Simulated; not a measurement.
# Nb2Cr4, PBE: a self-consistent calculation at fixed positions

Program: an electronic-structure code (development build), plane waves with its own PAW datasets. The cell matches entry 1524739 of the Crystallography Open Database, at 1.026 times its volume per atom.

## Input

Lengths are in Å, energies in eV and positions fractional. Keys for the starting density, mixing and convergence are left out.

```yaml
crystal:
  lattice:
    - [0.0, 3.516371, 3.516371]
    - [3.516371, 0.0, 3.516371]
    - [3.516371, 3.516371, 0.0]
  atoms:
    - { symbol: Nb, position: [0.0, 0.0, 0.0] }
    - { symbol: Nb, position: [0.25, 0.25, 0.25] }
    - { symbol: Cr, position: [0.625, 0.625, 0.625] }
    - { symbol: Cr, position: [0.125, 0.625, 0.625] }
    - { symbol: Cr, position: [0.625, 0.625, 0.125] }
    - { symbol: Cr, position: [0.625, 0.125, 0.625] }
kpoints:
  mp_grid: { grid: [5, 5, 5], shift: [0.0, 0.0, 0.0] }
magnetization:
  spin_polarized: false
scf:
  occupations: { method: fermi_dirac }
  lower_state_search: "off"
hamiltonian:
  pseudopotentials: { kind: paw }
  xc: pbe
basis:
  ecutwfc: 420
```

## Result

- Free energy: -22615.8100 eV per cell, -3769.3017 eV per atom (its zero depends on the PAW datasets)
- Energy extrapolated to zero smearing: -22615.7041 eV per cell
- Valence electrons: 82
- k-points at the start of the run: 10
- Spin: not polarised

Electrons near each atom are the smooth valence density's integral over a sphere (radii in Å: Nb 1.40, Cr 1.40). The spheres may overlap, only waves up to 11 Å⁻¹ are summed, and the values aren't ionic charges.

| Atom | Electrons |
|---|---|
| Nb 1 | 11.29 |
| Nb 2 | 11.29 |
| Cr 3 | 13.82 |
| Cr 4 | 13.82 |
| Cr 5 | 13.82 |
| Cr 6 | 13.82 |

Long-wave Fourier components of the smooth valence density, as its integral over the cell times exp(-iG·r), in electrons:

| h k l | d, Å | Re | Im |
|---|---|---|---|
| 0 1 0 | 4.060 | -6.79 | 6.79 |
| 1 0 0 | 4.060 | -6.79 | 6.79 |
| 0 0 1 | 4.060 | -6.79 | 6.79 |
| 1 1 1 | 4.060 | -6.79 | -6.79 |
| 0 1 -1 | 2.486 | 10.6 | 0.00 |
| 1 0 -1 | 2.486 | 10.6 | 0.00 |
| 1 2 1 | 2.486 | 10.6 | 0.00 |
| 1 -1 0 | 2.486 | 10.6 | 0.00 |
| 2 1 1 | 2.486 | 10.6 | 0.00 |
| 1 1 2 | 2.486 | 10.6 | 0.00 |
| 1 -1 1 | 2.120 | 13.9 | -13.9 |
| 1 -1 -1 | 2.120 | 13.9 | 13.9 |
| 0 2 1 | 2.120 | 13.9 | 13.9 |
| 1 1 -1 | 2.120 | 13.9 | -13.9 |

This state isn't known to be the ground state.
